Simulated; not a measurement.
# RbBr, r2SCAN: a self-consistent calculation at fixed positions

Program: an electronic-structure code (development build), plane waves with its own PAW datasets. The cell is a known structure type with other elements put in, at an estimated volume. It was generated, and needn't be a real material.

## Input

Lengths are in Å, energies in eV and positions fractional. Keys for the starting density, mixing and convergence are left out.

```yaml
crystal:
  lattice:
    - [4.271419, 0.0, 0.0]
    - [0.0, 4.271419, 0.0]
    - [0.0, 0.0, 4.271419]
  atoms:
    - { symbol: Rb, position: [0.0, 0.0, 0.0] }
    - { symbol: Br, position: [0.5, 0.5, 0.5] }
kpoints:
  mp_grid: { grid: [4, 4, 4], shift: [0.5, 0.5, 0.5] }
magnetization:
  spin_polarized: false
scf:
  occupations: { method: gaussian, width: 0.0872 }
  lower_state_search: "off"
hamiltonian:
  pseudopotentials: { kind: paw }
  xc: r2scan
basis:
  ecutwfc: 500
```

## Result

- Free energy: -6074.7536 eV per cell, -3037.3768 eV per atom (its zero depends on the PAW datasets)
- Energy extrapolated to zero smearing: -6074.7536 eV per cell
- Valence electrons: 16
- k-points at the start of the run: 4
- Spin: not polarised

Electrons near each atom are the smooth valence density's integral over a sphere (radii in Å: Rb 1.40, Br 1.40). The spheres may overlap, only waves up to 11 Å⁻¹ are summed, and the values aren't ionic charges.

| Atom | Electrons |
|---|---|
| Rb 1 | 7.44 |
| Br 2 | 6.09 |

Long-wave Fourier components of the smooth valence density, as its integral over the cell times exp(-iG·r), in electrons:

| h k l | d, Å | Re | Im |
|---|---|---|---|
| 0 0 1 | 4.271 | 1.13 | 0.00 |
| 0 1 0 | 4.271 | 1.13 | 0.00 |
| 1 0 0 | 4.271 | 1.13 | 0.00 |
| 0 1 1 | 3.020 | 7.14 | 0.00 |
| 0 1 -1 | 3.020 | 7.14 | 0.00 |
| 1 0 1 | 3.020 | 7.14 | 0.00 |
| 1 0 -1 | 3.020 | 7.14 | 0.00 |
| 1 1 0 | 3.020 | 7.14 | 0.00 |
| 1 -1 0 | 3.020 | 7.14 | 0.00 |
| 1 1 1 | 2.466 | 1.36 | 0.00 |
| 1 1 -1 | 2.466 | 1.36 | 0.00 |
| 1 -1 1 | 2.466 | 1.36 | 0.00 |
| 1 -1 -1 | 2.466 | 1.36 | 0.00 |
| 0 0 2 | 2.136 | 3.23 | 0.00 |

This state isn't known to be the ground state.
